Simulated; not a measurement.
# EuS2Rb, a composed functional +U: a self-consistent calculation at fixed positions

Program: an electronic-structure code (development build), plane waves with its own PAW datasets. The cell is strained, with displaced atoms. It was generated, and needn't be a real material.

## Input

Lengths are in Å, energies in eV and positions fractional. Keys for the starting density, mixing and convergence are left out.

```yaml
crystal:
  lattice:
    - [2.109744, 3.659473, 0.009331]
    - [-2.155608, 3.685952, -0.019219]
    - [-2.087523, 1.226917, 7.81995]
  atoms:
    - { symbol: Eu, position: [0.510347, 0.016935, 0.532394] }
    - { symbol: S, position: [0.233655, 0.531705, 0.664773] }
    - { symbol: S, position: [0.779249, 0.44932, 0.264325] }
    - { symbol: Rb, position: [0.949439, 0.022658, 0.958232] }
kpoints:
  mp_grid: { grid: [5, 5, 3], shift: [0.0, 0.0, 0.0] }
magnetization:
  spin_polarized: false
scf:
  occupations: { method: fermi_dirac, width: 0.0397 }
hamiltonian:
  pseudopotentials: { kind: paw }
  xc:
    exchange: { pbe: { weight: 1.0, kappa: 1.26, mu: 0.2466 } }
    correlation: { pbe: { weight: 1.0, beta: 0.0878 } }
  hubbard:
    projectors: all-electron-ortho-atomic
    sites: [{ species: Eu, l: f, u_eff: 5.97 }]
basis:
  ecutwfc: 420
```

## Result

- Free energy: -13895.0496 eV per cell, -3473.7624 eV per atom (its zero depends on the PAW datasets)
- Energy extrapolated to zero smearing: -13895.0494 eV per cell
- Valence electrons: 38
- k-points at the start of the run: 38
- Spin: not polarised

Electrons near each atom are the smooth valence density's integral over a sphere (radii in Å: Eu 1.40, S 1.32, Rb 1.40). The spheres may overlap, only waves up to 11 Å⁻¹ are summed, and the values aren't ionic charges.

| Atom | Electrons |
|---|---|
| Eu 1 | 14.61 |
| S 2 | 5.53 |
| S 3 | 5.19 |
| Rb 4 | 7.48 |

Eigenvalues of the Hubbard occupation matrices (for one spin):

- Eu 1 4f: 0.00 0.02 0.02 0.05 1.00 1.00 1.00

Long-wave Fourier components of the smooth valence density, as its integral over the cell times exp(-iG·r), in electrons:

| h k l | d, Å | Re | Im |
|---|---|---|---|
| 0 0 1 | 7.835 | -10.7 | 4.13 |
| 0 0 2 | 3.918 | 9.63 | -4.55 |
| 0 1 1 | 3.656 | -4.93 | 4.07 |
| 1 0 0 | 3.630 | -5.04 | 2.23 |
| 1 1 0 | 3.630 | -4.92 | 2.86 |
| 0 1 0 | 3.550 | 9.07 | -2.32 |
| 1 1 1 | 3.503 | 8.01 | -3.44 |
| 1 0 -1 | 3.492 | 9.10 | 3.50 |
| 1 0 1 | 3.126 | 18.3 | 0.76 |
| 1 1 -1 | 3.118 | 19.4 | -1.14 |
| 0 1 2 | 3.118 | 17.3 | -0.54 |
| 0 1 -1 | 2.930 | -2.81 | -2.90 |
| 1 1 2 | 2.890 | -2.44 | 8.71 |
| 1 0 -2 | 2.878 | -2.68 | -4.96 |

This state isn't known to be the ground state.
